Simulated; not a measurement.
# V2O6La2, r2SCAN: a self-consistent calculation at fixed positions

Program: an electronic-structure code (development build), plane waves with its own PAW datasets. The cell is a known structure type with other elements put in, at an estimated volume. It was generated, and needn't be a real material.

## Input

Lengths are in Å, energies in eV and positions fractional. Keys for the starting density, mixing and convergence are left out.

```yaml
crystal:
  lattice:
    - [0.0, 4.00499288, 4.00499288]
    - [4.00499288, 0.0, 4.00499288]
    - [4.00499288, 4.00499288, 0.0]
  atoms:
    - { symbol: V, position: [0.0, 0.0, 0.0], spin: 2.0 }
    - { symbol: V, position: [0.5, 0.5, 0.5], spin: 2.0 }
    - { symbol: O, position: [0.75, 0.25, 0.25] }
    - { symbol: O, position: [0.25, 0.75, 0.75] }
    - { symbol: O, position: [0.25, 0.75, 0.25] }
    - { symbol: O, position: [0.75, 0.25, 0.75] }
    - { symbol: O, position: [0.25, 0.25, 0.75] }
    - { symbol: O, position: [0.75, 0.75, 0.25] }
    - { symbol: La, position: [0.25, 0.25, 0.25] }
    - { symbol: La, position: [0.75, 0.75, 0.75] }
kpoints:
  mp_grid: { grid: [4, 4, 4], shift: [0.0, 0.0, 0.0] }
magnetization:
  spin_polarized: true
scf:
  occupations: { method: fermi_dirac, width: 0.0973 }
hamiltonian:
  pseudopotentials: { kind: paw }
  xc: r2scan
basis:
  ecutwfc: 500
```

## Result

- Free energy: -21791.2576 eV per cell, -2179.1258 eV per atom (its zero depends on the PAW datasets)
- Energy extrapolated to zero smearing: -21791.1700 eV per cell
- Valence electrons: 84
- k-points at the start of the run: 8
- Spin: collinear
- Total spin moment of the cell: about 4.0 μB

Electrons near each atom are the smooth valence density's integral over a sphere (radii in Å: V 1.40, O 0.95, La 1.40). The spheres may overlap, only waves up to 11 Å⁻¹ are summed, and the values aren't ionic charges. The spin moments are the program's own, from other spheres that don't overlap.

| Atom | Electrons | Spin moment, μB |
|---|---|---|
| V 1 | 12.90 | 1.47 |
| V 2 | 12.90 | 1.47 |
| O 3 | 5.73 | 0.00 |
| O 4 | 5.73 | 0.00 |
| O 5 | 5.73 | 0.00 |
| O 6 | 5.73 | 0.00 |
| O 7 | 5.73 | 0.00 |
| O 8 | 5.73 | 0.00 |
| La 9 | 8.00 | 0.05 |
| La 10 | 8.00 | 0.05 |

Long-wave Fourier components of the smooth valence density, as the integral over the cell of the density times exp(-iG·r), in electrons:

| h k l | d, Å | Re | Im |
|---|---|---|---|
| 0 1 1 | 4.005 | 18.3 | 0.00 |
| 1 0 1 | 4.005 | 18.3 | 0.00 |
| 1 1 0 | 4.005 | 18.3 | 0.00 |
| 0 1 -1 | 2.832 | 14.3 | 0.00 |
| 1 0 -1 | 2.832 | 14.3 | 0.00 |
| 1 1 2 | 2.832 | 14.3 | 0.00 |
| 1 2 1 | 2.832 | 14.3 | 0.00 |
| 1 -1 0 | 2.832 | 14.3 | 0.00 |
| 2 1 1 | 2.832 | 14.3 | 0.00 |
| 0 0 2 | 2.312 | -13.1 | 0.00 |
| 0 2 0 | 2.312 | -13.1 | 0.00 |
| 2 0 0 | 2.312 | -13.1 | 0.00 |
| 2 2 2 | 2.312 | -13.1 | 0.00 |
| 0 2 2 | 2.002 | 32.5 | 0.00 |

This state isn't known to be the ground state.
